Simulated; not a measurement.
# CrF5Sc, PBE +U: a self-consistent calculation at fixed positions

Program: an electronic-structure code (development build), plane waves with its own PAW datasets. The cell is a crystal's, with a point defect. It was generated, and needn't be a real material.

## Input

Lengths are in Å, energies in eV and positions fractional. Keys for the starting density, mixing and convergence are left out.

```yaml
crystal:
  lattice:
    - [5.293771, -0.070382, -0.002225]
    - [-2.707839, 4.555984, 0.024615]
    - [0.03872, -2.990505, 4.6035]
  atoms:
    - { symbol: Cr, position: [0.016679, 0.04488, 0.016769] }
    - { symbol: F, position: [0.888779, 0.092487, 0.737894] }
    - { symbol: F, position: [0.671684, 0.551414, 0.761705] }
    - { symbol: F, position: [0.788199, 0.142898, 0.253776] }
    - { symbol: F, position: [0.165101, 0.927066, 0.262522] }
    - { symbol: F, position: [0.323728, 0.434159, 0.237444] }
    - { symbol: Sc, position: [0.50655, 0.03822, 0.530353] }
kpoints:
  mp_grid: { grid: [4, 5, 4], shift: [0.0, 0.5, 0.5] }
magnetization:
  spin_polarized: true
scf:
  occupations: { method: fermi_dirac, width: 0.0295 }
hamiltonian:
  pseudopotentials: { kind: paw }
  xc: pbe
  hubbard:
    projectors: all-electron-ortho-atomic
    sites: [{ species: Cr, l: d, u_eff: 6.32 }]
    double_counting: amf
basis:
  ecutwfc: 420
```

## Result

- Free energy: -9564.1847 eV per cell, -1366.3121 eV per atom (its zero depends on the PAW datasets)
- Energy extrapolated to zero smearing: -9564.1847 eV per cell
- Valence electrons: 60
- k-points at the start of the run: 40
- Spin: collinear
- Total spin moment of the cell: about 0.0 μB

Electrons near each atom are the smooth valence density's integral over a sphere (radii in Å: Cr 1.40, F 0.96, Sc 1.40). The spheres may overlap, only waves up to 11 Å⁻¹ are summed, and the values aren't ionic charges. The spin moments are the program's own, from other spheres that don't overlap.

| Atom | Electrons | Spin moment, μB |
|---|---|---|
| Cr 1 | 15.16 | 0.18 |
| F 2 | 6.76 | 0.02 |
| F 3 | 6.74 | 0.00 |
| F 4 | 6.76 | -0.01 |
| F 5 | 6.73 | 0.01 |
| F 6 | 6.90 | 0.02 |
| Sc 7 | 9.56 | -0.05 |

Eigenvalues of the Hubbard occupation matrices (spin up; spin down):

- Cr 1 3d: 0.06 0.11 0.19 0.98 0.98; 0.07 0.08 0.19 0.81 0.98

Long-wave Fourier components of the smooth valence density, as its integral over the cell times exp(-iG·r), in electrons:

| h k l | d, Å | Re | Im |
|---|---|---|---|
| 0 0 1 | 4.619 | 3.21 | -6.13 |
| 1 -1 0 | 4.392 | 11.2 | 4.86 |
| 1 0 0 | 4.298 | 7.00 | 3.89 |
| 0 1 -1 | 4.284 | 4.48 | 3.15 |
| 1 -1 1 | 3.834 | 19.4 | 5.59 |
| 0 1 0 | 3.803 | 20.1 | -10.6 |
| 1 0 -1 | 3.775 | 30.5 | 0.93 |
| 1 -1 -1 | 2.780 | 13.6 | 0.45 |
| 1 0 1 | 2.755 | 1.32 | -3.26 |
| 0 1 -2 | 2.736 | 13.1 | 4.94 |
| 1 -2 1 | 2.649 | 0.08 | 10.3 |
| 2 -1 0 | 2.646 | 5.64 | 1.10 |
| 1 1 -1 | 2.589 | 4.16 | 0.42 |
| 0 1 1 | 2.373 | -1.02 | -4.13 |

This state isn't known to be the ground state.
